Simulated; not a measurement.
# CrO3Y, PBE: a self-consistent calculation at fixed positions

Program: an electronic-structure code (development build), plane waves with its own PAW datasets. The cell is a known structure type with other elements put in, at an estimated volume. It was generated, and needn't be a real material.

## Input

Lengths are in Å, energies in eV and positions fractional. Keys for the starting density, mixing and convergence are left out.

```yaml
crystal:
  lattice:
    - [4.09126176, 0.0, 0.0]
    - [0.0, 4.09126176, 0.0]
    - [0.0, 0.0, 4.09126176]
  atoms:
    - { symbol: Cr, position: [0.0, 0.0, 0.0], spin: 3.0 }
    - { symbol: O, position: [0.5, 0.0, 0.0] }
    - { symbol: O, position: [0.0, 0.5, 0.0] }
    - { symbol: O, position: [0.0, 0.0, 0.5] }
    - { symbol: "Y", position: [0.5, 0.5, 0.5] }
kpoints:
  mp_grid: { grid: [5, 5, 5], shift: [0.0, 0.0, 0.0] }
magnetization:
  spin_polarized: true
scf:
  occupations: { method: gaussian, width: 0.0146 }
hamiltonian:
  pseudopotentials: { kind: paw }
  xc: pbe
basis:
  ecutwfc: 420
```

## Result

- Free energy: -8932.6280 eV per cell, -1786.5256 eV per atom (its zero depends on the PAW datasets)
- Energy extrapolated to zero smearing: -8932.6280 eV per cell
- Valence electrons: 43
- k-points at the start of the run: 10
- Spin: collinear
- Total spin moment of the cell: about 3.0 μB

Electrons near each atom are the smooth valence density's integral over a sphere (radii in Å: Cr 1.40, O 0.95, Y 1.40). The spheres may overlap, only waves up to 11 Å⁻¹ are summed, and the values aren't ionic charges. The spin moments are the program's own, from other spheres that don't overlap.

| Atom | Electrons | Spin moment, μB |
|---|---|---|
| Cr 1 | 13.68 | 2.40 |
| O 2 | 5.61 | 0.02 |
| O 3 | 5.61 | 0.02 |
| O 4 | 5.61 | 0.02 |
| Y 5 | 8.43 | 0.03 |

Long-wave Fourier components of the smooth valence density, as the integral over the cell of the density times exp(-iG·r), in electrons:

| h k l | d, Å | Re | Im |
|---|---|---|---|
| 0 0 1 | 4.091 | 9.32 | 0.00 |
| 0 1 0 | 4.091 | 9.32 | 0.00 |
| 1 0 0 | 4.091 | 9.32 | 0.00 |
| 0 1 1 | 2.893 | 9.56 | 0.00 |
| 0 1 -1 | 2.893 | 9.56 | 0.00 |
| 1 0 1 | 2.893 | 9.56 | 0.00 |
| 1 0 -1 | 2.893 | 9.56 | 0.00 |
| 1 1 0 | 2.893 | 9.56 | 0.00 |
| 1 -1 0 | 2.893 | 9.56 | 0.00 |
| 1 1 1 | 2.362 | -7.06 | 0.00 |
| 1 1 -1 | 2.362 | -7.06 | 0.00 |
| 1 -1 1 | 2.362 | -7.06 | 0.00 |
| 1 -1 -1 | 2.362 | -7.06 | 0.00 |
| 0 0 2 | 2.046 | 19.0 | 0.00 |

This state isn't known to be the ground state.
